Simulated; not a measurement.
# YbH2, PBE: a self-consistent calculation at fixed positions

Program: an electronic-structure code (development build), plane waves with its own PAW datasets. The system is an isolated atom, molecule or cluster in a periodic box.

## Input

Lengths are in Å, energies in eV and positions fractional. Keys for the starting density, mixing and convergence are left out.

```yaml
crystal:
  lattice:
    - [16.121421, 0.0, 0.0]
    - [0.0, 16.121421, 0.0]
    - [0.0, 0.0, 16.121421]
  atoms:
    - { symbol: Yb, position: [0.5, 0.5, 0.5] }
    - { symbol: H, position: [0.5, 0.5, 0.629011554] }
    - { symbol: H, position: [0.5, 0.5, 0.370988446] }
kpoints:
  mp_grid: { grid: [1, 1, 1], shift: [0.0, 0.0, 0.0] }
magnetization:
  spin_polarized: false
scf:
  occupations: { method: fermi_dirac }
  lower_state_search: "off"
hamiltonian:
  pseudopotentials: { kind: paw }
  xc: pbe
basis:
  ecutwfc: 420
```

## Result

- Free energy: -13824.0688 eV per cell, -4608.0229 eV per atom (its zero depends on the PAW datasets)
- Energy extrapolated to zero smearing: -13824.0390 eV per cell
- Valence electrons: 26
- k-points at the start of the run: 1
- Spin: not polarised

Electrons near each atom are the smooth valence density's integral over a sphere (radii in Å: Yb 1.40, H 0.66). The spheres may overlap, only waves up to 11 Å⁻¹ are summed, and the values aren't ionic charges.

| Atom | Electrons |
|---|---|
| Yb 1 | 21.98 |
| H 2 | 0.62 |
| H 3 | 0.62 |

Long-wave Fourier components of the smooth valence density, as its integral over the cell times exp(-iG·r), in electrons:

| h k l | d, Å | Re | Im |
|---|---|---|---|
| 0 0 1 | 16.121 | -24.7 | 0.00 |
| 0 1 0 | 16.121 | -25.6 | 0.00 |
| 1 0 0 | 16.121 | -25.6 | 0.00 |
| 0 1 1 | 11.400 | 24.3 | 0.00 |
| 0 1 -1 | 11.400 | 24.3 | 0.00 |
| 1 0 1 | 11.400 | 24.3 | 0.00 |
| 1 0 -1 | 11.400 | 24.3 | 0.00 |
| 1 1 0 | 11.400 | 25.2 | 0.00 |
| 1 -1 0 | 11.400 | 25.2 | 0.00 |
| 1 1 1 | 9.308 | -24.0 | 0.00 |
| 1 1 -1 | 9.308 | -24.0 | 0.00 |
| 1 -1 1 | 9.308 | -24.0 | 0.00 |
| 1 -1 -1 | 9.308 | -24.0 | 0.00 |
| 0 0 2 | 8.061 | 21.5 | 0.00 |

This state isn't known to be the ground state.
